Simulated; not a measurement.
# Ho2In2Ti2, a composed functional: a self-consistent calculation at fixed positions

Program: an electronic-structure code (development build), plane waves with its own PAW datasets. The cell is a known structure type with other elements put in, at an estimated volume. It was generated, and needn't be a real material.

## Input

Lengths are in Å, energies in eV and positions fractional. Keys for the starting density, mixing and convergence are left out.

```yaml
crystal:
  lattice:
    - [0.0, 4.11071, 0.0]
    - [4.11071, 0.0, 0.0]
    - [2.055355, 2.055355, -7.802248]
  atoms:
    - { symbol: Ho, position: [0.331, 0.331, 0.338] }
    - { symbol: Ho, position: [0.669, 0.669, 0.662] }
    - { symbol: In, position: [0.14, 0.14, 0.72] }
    - { symbol: In, position: [0.86, 0.86, 0.28] }
    - { symbol: Ti, position: [0.5, 0.0, 0.0] }
    - { symbol: Ti, position: [0.0, 0.5, 0.0] }
kpoints:
  mp_grid: { grid: [5, 5, 3], shift: [0.5, 0.5, 0.5] }
magnetization:
  spin_polarized: false
scf:
  occupations: { method: fermi_dirac }
  lower_state_search: standard
hamiltonian:
  pseudopotentials: { kind: paw }
  xc: { exchange: r2scan, correlation: pbesol }
basis:
  ecutwfc: 500
```

## Result

- Free energy: -38935.8624 eV per cell, -6489.3104 eV per atom (its zero depends on the PAW datasets)
- Energy extrapolated to zero smearing: -38935.4274 eV per cell
- Valence electrons: 92
- k-points at the start of the run: 24
- Spin: not polarised

Electrons near each atom are the smooth valence density's integral over a sphere (radii in Å: Ho 1.40, In 1.40, Ti 1.40). The spheres may overlap, only waves up to 11 Å⁻¹ are summed, and the values aren't ionic charges.

| Atom | Electrons |
|---|---|
| Ho 1 | 18.97 |
| Ho 2 | 18.97 |
| In 3 | 11.85 |
| In 4 | 11.85 |
| Ti 5 | 10.72 |
| Ti 6 | 10.72 |

Long-wave Fourier components of the smooth valence density, as its integral over the cell times exp(-iG·r), in electrons:

| h k l | d, Å | Re | Im |
|---|---|---|---|
| 0 0 1 | 7.802 | -2.77 | 0.00 |
| 0 1 0 | 3.975 | -3.57 | 0.00 |
| 0 1 1 | 3.975 | -3.57 | 0.00 |
| 1 0 0 | 3.975 | -3.57 | 0.00 |
| 1 0 1 | 3.975 | -3.57 | 0.00 |
| 0 0 2 | 3.901 | -14.1 | 0.00 |
| 0 1 2 | 3.225 | 14.0 | 0.00 |
| 0 1 -1 | 3.225 | 14.0 | 0.00 |
| 1 0 2 | 3.225 | 14.0 | 0.00 |
| 1 0 -1 | 3.225 | 14.0 | 0.00 |
| 1 1 1 | 2.907 | 27.2 | 0.00 |
| 1 -1 0 | 2.907 | 27.2 | 0.00 |
| 1 1 0 | 2.724 | -29.1 | 0.00 |
| 1 1 2 | 2.724 | -29.1 | 0.00 |

This state isn't known to be the ground state.
